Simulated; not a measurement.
# V2O2Cr2, PBEsol: a self-consistent calculation at fixed positions

Program: an electronic-structure code (development build), plane waves with its own PAW datasets. The cell is a known structure type with other elements put in, then strained and with its atoms displaced. It was generated, and needn't be a real material.

## Input

Lengths are in Å, energies in eV and positions fractional. Keys for the starting density, mixing and convergence are left out.

```yaml
crystal:
  lattice:
    - [3.66521, 0.065281, 0.056236]
    - [-1.77607, 3.341445, -0.10972]
    - [0.070708, -0.118473, 4.660623]
  atoms:
    - { symbol: V, position: [0.347164, 0.676045, 0.749052] }
    - { symbol: V, position: [0.681401, 0.332843, 0.252789] }
    - { symbol: O, position: [0.322554, 0.634735, 0.242755] }
    - { symbol: O, position: [0.69034, 0.346028, 0.73211] }
    - { symbol: Cr, position: [0.978189, 0.990229, 0.986937] }
    - { symbol: Cr, position: [0.98568, 0.002014, 0.524699] }
kpoints:
  mp_grid: { grid: [6, 5, 4], shift: [0.0, 0.0, 0.5] }
magnetization:
  spin_polarized: false
scf:
  occupations: { method: fermi_dirac }
  lower_state_search: "off"
hamiltonian:
  pseudopotentials: { kind: paw }
  xc: pbesol
basis:
  ecutwfc: 420
```

## Result

- Free energy: -13584.7530 eV per cell, -2264.1255 eV per atom (its zero depends on the PAW datasets)
- Energy extrapolated to zero smearing: -13584.6296 eV per cell
- Valence electrons: 66
- k-points at the start of the run: 60
- Spin: not polarised

Electrons near each atom are the smooth valence density's integral over a sphere (radii in Å: V 1.40, O 0.95, Cr 1.40). The spheres may overlap, only waves up to 11 Å⁻¹ are summed, and the values aren't ionic charges.

| Atom | Electrons |
|---|---|
| V 1 | 12.91 |
| V 2 | 12.77 |
| O 3 | 5.59 |
| O 4 | 5.62 |
| Cr 5 | 14.23 |
| Cr 6 | 14.24 |

Long-wave Fourier components of the smooth valence density, as its integral over the cell times exp(-iG·r), in electrons:

| h k l | d, Å | Re | Im |
|---|---|---|---|
| 0 0 1 | 4.655 | -0.49 | 2.76 |
| 0 1 0 | 3.369 | 6.13 | 0.45 |
| 1 0 0 | 3.267 | 7.39 | 3.20 |
| 1 -1 0 | 3.171 | 6.19 | 2.77 |
| 0 1 -1 | 2.797 | 7.93 | -1.70 |
| 1 -1 1 | 2.685 | -5.85 | 2.59 |
| 1 0 1 | 2.679 | 6.00 | 0.90 |
| 1 0 -1 | 2.669 | -5.58 | -1.42 |
| 0 1 1 | 2.666 | -6.98 | 4.09 |
| 1 -1 -1 | 2.560 | 6.25 | -1.77 |
| 0 0 2 | 2.327 | -5.69 | -2.04 |
| 0 1 -2 | 1.962 | 21.5 | 0.76 |
| 1 1 0 | 1.946 | 29.2 | 0.59 |
| 1 -1 2 | 1.924 | 20.6 | -0.09 |

This state isn't known to be the ground state.
